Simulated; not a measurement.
# Ba2Pd2, PBE: a self-consistent calculation at fixed positions

Program: an electronic-structure code (development build), plane waves with its own PAW datasets. The cell is a slab in vacuum. It was generated, and needn't be a real material.

## Input

Lengths are in Å, energies in eV and positions fractional. Keys for the starting density, mixing and convergence are left out.

```yaml
crystal:
  lattice:
    - [6.872896, 0.0, 0.0]
    - [1.71114, -9.017463, 0.0]
    - [0.0, 0.0, 16.880085]
  atoms:
    - { symbol: Ba, position: [0.903728, 0.521116, 0.30532] }
    - { symbol: Ba, position: [0.463888, 0.227798, 0.438251] }
    - { symbol: Pd, position: [0.058721, 0.955053, 0.10217] }
    - { symbol: Pd, position: [0.551164, 0.966935, 0.099586] }
kpoints:
  mp_grid: { grid: [3, 2, 1], shift: [0.0, 0.5, 0.0] }
magnetization:
  spin_polarized: false
scf:
  occupations: { method: fermi_dirac }
  lower_state_search: "off"
hamiltonian:
  pseudopotentials: { kind: paw }
  xc: pbe
basis:
  ecutwfc: 420
```

## Result

- Free energy: -25836.3790 eV per cell, -6459.0947 eV per atom (its zero depends on the PAW datasets)
- Energy extrapolated to zero smearing: -25836.1500 eV per cell
- Valence electrons: 56
- k-points at the start of the run: 3
- Spin: not polarised

Electrons near each atom are the smooth valence density's integral over a sphere (radii in Å: Ba 1.40, Pd 1.40). The spheres may overlap, only waves up to 11 Å⁻¹ are summed, and the values aren't ionic charges.

| Atom | Electrons |
|---|---|
| Ba 1 | 7.24 |
| Ba 2 | 7.25 |
| Pd 3 | 16.89 |
| Pd 4 | 16.89 |

Long-wave Fourier components of the smooth valence density, as the integral over the cell of the density times exp(-iG·r), in electrons:

| h k l | d, Å | Re | Im |
|---|---|---|---|
| 0 0 1 | 16.880 | 16.8 | -33.6 |
| 0 1 0 | 9.018 | 26.1 | 1.07 |
| 0 0 2 | 8.440 | 9.80 | -21.3 |
| 0 1 1 | 7.954 | 31.1 | 1.30 |
| 0 1 -1 | 7.954 | 25.6 | 26.1 |
| 1 0 0 | 6.752 | -1.38 | 1.77 |
| 1 0 1 | 6.269 | 6.64 | -3.29 |
| 1 0 -1 | 6.269 | 1.36 | 2.42 |
| 0 1 2 | 6.162 | 27.4 | -37.6 |
| 0 1 -2 | 6.162 | 3.14 | 30.6 |
| 1 1 0 | 5.965 | -8.49 | 3.73 |
| 0 0 3 | 5.627 | -7.06 | -33.0 |
| 1 1 1 | 5.624 | 3.89 | 1.89 |
| 1 1 -1 | 5.624 | 4.32 | -10.5 |

This state isn't known to be the ground state.
